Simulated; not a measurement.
# As2Li6, r2SCAN: a self-consistent calculation at fixed positions

Program: an electronic-structure code (development build), plane waves with its own PAW datasets. The cell is strained, with displaced atoms. It was generated, and needn't be a real material.

## Input

Lengths are in Å, energies in eV and positions fractional. Keys for the starting density, mixing and convergence are left out.

```yaml
crystal:
  lattice:
    - [2.127962, 3.802071, 0.044204]
    - [-2.214324, 3.851932, 0.024282]
    - [0.035467, 0.070393, 7.777591]
  atoms:
    - { symbol: As, position: [0.316683, 0.357874, 0.25019] }
    - { symbol: As, position: [0.666002, 0.690125, 0.768664] }
    - { symbol: Li, position: [0.003686, 0.980985, 0.226523] }
    - { symbol: Li, position: [0.030117, 0.01192, 0.753887] }
    - { symbol: Li, position: [0.333508, 0.348061, 0.582008] }
    - { symbol: Li, position: [0.65996, 0.640817, 0.104925] }
    - { symbol: Li, position: [0.3316, 0.330216, 0.887094] }
    - { symbol: Li, position: [0.643099, 0.672224, 0.39938] }
kpoints:
  mp_grid: { grid: [5, 5, 3], shift: [0.0, 0.5, 0.5] }
magnetization:
  spin_polarized: false
scf:
  occupations: { method: methfessel_paxton, width: 0.0152 }
  lower_state_search: "off"
hamiltonian:
  pseudopotentials: { kind: paw }
  xc: r2scan
basis:
  ecutwfc: 500
```

## Result

- Free energy: -10966.1405 eV per cell, -1370.7676 eV per atom (its zero depends on the PAW datasets)
- Energy extrapolated to zero smearing: -10966.1405 eV per cell
- Valence electrons: 48
- k-points at the start of the run: 38
- Spin: not polarised

Electrons near each atom are the smooth valence density's integral over a sphere (radii in Å: As 1.40, Li 1.40). The spheres may overlap, only waves up to 11 Å⁻¹ are summed, and the values aren't ionic charges.

| Atom | Electrons |
|---|---|
| As 1 | 14.21 |
| As 2 | 14.19 |
| Li 3 | 2.88 |
| Li 4 | 2.88 |
| Li 5 | 2.65 |
| Li 6 | 2.78 |
| Li 7 | 2.76 |
| Li 8 | 2.66 |

Long-wave Fourier components of the smooth valence density, as the integral over the cell of the density times exp(-iG·r), in electrons:

| h k l | d, Å | Re | Im |
|---|---|---|---|
| 0 0 1 | 7.776 | 1.77 | -0.22 |
| 0 0 2 | 3.888 | -25.0 | 2.54 |
| 1 1 0 | 3.826 | -12.0 | 0.67 |
| 0 1 0 | 3.813 | -12.1 | 1.81 |
| 1 0 0 | 3.739 | -10.9 | -1.25 |
| 1 1 1 | 3.458 | 14.7 | -3.36 |
| 0 1 1 | 3.425 | -14.6 | 4.22 |
| 0 1 -1 | 3.423 | 14.4 | -1.94 |
| 1 1 -1 | 3.408 | -15.3 | 0.70 |
| 1 0 1 | 3.393 | -15.3 | 0.57 |
| 1 0 -1 | 3.348 | 15.0 | 2.12 |
| 1 1 2 | 2.752 | 7.30 | -2.96 |
| 0 1 2 | 2.724 | 2.82 | -2.31 |
| 0 1 -2 | 2.722 | 6.42 | -0.51 |

This state isn't known to be the ground state.
